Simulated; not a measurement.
# Cs2FeF6Na, a composed functional: a self-consistent calculation at fixed positions

Program: an electronic-structure code (development build), plane waves with its own PAW datasets. The cell is a slab in vacuum. It was generated, and needn't be a real material.

## Input

Lengths are in Å, energies in eV and positions fractional. Keys for the starting density, mixing and convergence are left out.

```yaml
crystal:
  lattice:
    - [6.237853, 0.0, 0.0]
    - [3.131139, 5.404892, 0.0]
    - [0.0, 0.0, 12.276822]
  atoms:
    - { symbol: Cs, position: [0.292811, 0.302632, 0.0588] }
    - { symbol: Cs, position: [0.954093, 0.961907, 0.265171] }
    - { symbol: Fe, position: [0.285795, 0.305757, 0.371695] }
    - { symbol: F, position: [0.803941, 0.271916, 0.044367] }
    - { symbol: F, position: [0.246889, 0.819033, 0.047371] }
    - { symbol: F, position: [0.444123, 0.006125, 0.275658] }
    - { symbol: F, position: [0.004541, 0.455181, 0.275311] }
    - { symbol: F, position: [0.435987, 0.446012, 0.282119] }
    - { symbol: F, position: [0.81548, 0.814835, 0.05045] }
    - { symbol: Na, position: [0.621881, 0.648494, 0.16579] }
kpoints:
  mp_grid: { grid: [4, 4, 1], shift: [0.5, 0.0, 0.0] }
magnetization:
  spin_polarized: false
scf:
  occupations: { method: fermi_dirac }
  lower_state_search: "off"
hamiltonian:
  pseudopotentials: { kind: paw }
  xc: { exchange: b88, correlation: pbe }
basis:
  ecutwfc: 420
```

## Result

- Free energy: -22222.9567 eV per cell, -2222.2957 eV per atom (its zero depends on the PAW datasets)
- Energy extrapolated to zero smearing: -22222.7650 eV per cell
- Valence electrons: 85
- k-points at the start of the run: 8
- Spin: not polarised

Electrons near each atom are the smooth valence density's integral over a sphere (radii in Å: Cs 1.40, Fe 1.40, F 0.96, Na 1.40). The spheres may overlap, only waves up to 11 Å⁻¹ are summed, and the values aren't ionic charges.

| Atom | Electrons |
|---|---|
| Cs 1 | 6.70 |
| Cs 2 | 6.70 |
| Fe 3 | 15.47 |
| F 4 | 6.54 |
| F 5 | 6.54 |
| F 6 | 6.65 |
| F 7 | 6.66 |
| F 8 | 6.66 |
| F 9 | 6.55 |
| Na 10 | 8.23 |

Long-wave Fourier components of the smooth valence density, as the integral over the cell of the density times exp(-iG·r), in electrons:

| h k l | d, Å | Re | Im |
|---|---|---|---|
| 0 0 1 | 12.277 | 17.4 | -56.6 |
| 0 0 2 | 6.138 | -8.40 | -0.36 |
| 1 1 0 | 5.408 | -12.8 | 6.20 |
| 0 1 0 | 5.405 | -6.93 | -9.78 |
| 1 0 0 | 5.397 | -5.21 | -11.6 |
| 1 1 1 | 4.949 | 14.1 | 4.25 |
| 1 1 -1 | 4.949 | 7.19 | -19.0 |
| 0 1 1 | 4.947 | -2.79 | 19.6 |
| 0 1 -1 | 4.947 | 11.0 | 5.83 |
| 1 0 1 | 4.941 | -5.41 | 19.0 |
| 1 0 -1 | 4.941 | 11.9 | 6.74 |
| 0 0 3 | 4.092 | 27.3 | -6.72 |
| 1 1 2 | 4.058 | -5.61 | -10.6 |
| 1 1 -2 | 4.058 | 19.8 | 13.5 |

This state isn't known to be the ground state. Spin polarisation was switched off, and a magnetic state may lie much lower.
